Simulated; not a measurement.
# Ba3HgBi3Li4, a composed functional: a self-consistent calculation at fixed positions

Program: an electronic-structure code (development build), plane waves with its own PAW datasets. The cell is a crystal's, with a point defect. It was generated, and needn't be a real material.

## Input

Lengths are in Å, energies in eV and positions fractional. Keys for the starting density, mixing and convergence are left out.

```yaml
crystal:
  lattice:
    - [0.025045, 7.216238, -0.047398]
    - [4.702652, 0.016421, 0.070411]
    - [2.246758, 3.668009, -8.101935]
  atoms:
    - { symbol: Ba, position: [0.998494, 0.010403, 0.00937] }
    - { symbol: Ba, position: [0.655308, 0.134895, 0.716776] }
    - { symbol: Ba, position: [0.351905, 0.80828, 0.259269] }
    - { symbol: Hg, position: [0.650385, 0.481033, 0.994216] }
    - { symbol: Bi, position: [0.325106, 0.444872, 0.016691] }
    - { symbol: Bi, position: [0.225981, 0.23086, 0.583519] }
    - { symbol: Bi, position: [0.799301, 0.7827, 0.428533] }
    - { symbol: Li, position: [0.607535, 0.308418, 0.329525] }
    - { symbol: Li, position: [0.015279, 0.319322, 0.361079] }
    - { symbol: Li, position: [0.359317, 0.608295, 0.654051] }
    - { symbol: Li, position: [0.002811, 0.696179, 0.633324] }
kpoints:
  mp_grid: { grid: [3, 4, 3], shift: [0.5, 0.5, 0.0] }
magnetization:
  spin_polarized: false
scf:
  occupations: { method: fermi_dirac }
  lower_state_search: "off"
hamiltonian:
  pseudopotentials: { kind: paw }
  xc: { exchange: { slater: 0.73, pbe: 0.27 }, correlation: pbesol }
basis:
  ecutwfc: 420
```

## Result

- Free energy: -68069.4216 eV per cell, -6188.1292 eV per atom (its zero depends on the PAW datasets)
- Energy extrapolated to zero smearing: -68069.3583 eV per cell
- Valence electrons: 107
- k-points at the start of the run: 18
- Spin: not polarised

Electrons near each atom are the smooth valence density's integral over a sphere (radii in Å: Ba 1.40, Hg 1.40, Bi 1.40, Li 1.40). The spheres may overlap, only waves up to 11 Å⁻¹ are summed, and the values aren't ionic charges.

| Atom | Electrons |
|---|---|
| Ba 1 | 7.41 |
| Ba 2 | 7.44 |
| Ba 3 | 7.47 |
| Hg 4 | 18.99 |
| Bi 5 | 13.38 |
| Bi 6 | 13.10 |
| Bi 7 | 13.07 |
| Li 8 | 2.70 |
| Li 9 | 2.83 |
| Li 10 | 2.91 |
| Li 11 | 2.81 |

Long-wave Fourier components of the smooth valence density, as its integral over the cell times exp(-iG·r), in electrons:

| h k l | d, Å | Re | Im |
|---|---|---|---|
| 0 0 1 | 8.110 | 7.78 | -0.70 |
| 1 0 1 | 6.625 | -13.7 | 2.49 |
| 1 0 0 | 6.561 | -10.1 | 2.13 |
| 0 1 0 | 4.551 | -15.2 | -5.77 |
| 0 1 1 | 4.480 | -8.54 | -4.59 |
| 1 0 2 | 4.354 | -18.9 | 6.17 |
| 1 0 -1 | 4.300 | -15.0 | 3.12 |
| 0 0 2 | 4.055 | 29.7 | -4.32 |
| 1 1 1 | 3.952 | 25.2 | -7.47 |
| 1 -1 0 | 3.926 | 28.0 | -4.48 |
| 2 0 1 | 3.608 | 17.2 | -9.65 |
| 0 1 -1 | 3.600 | -30.1 | -5.55 |
| 1 -1 1 | 3.578 | 4.68 | -5.02 |
| 1 1 0 | 3.578 | 3.53 | 2.92 |

This state isn't known to be the ground state.
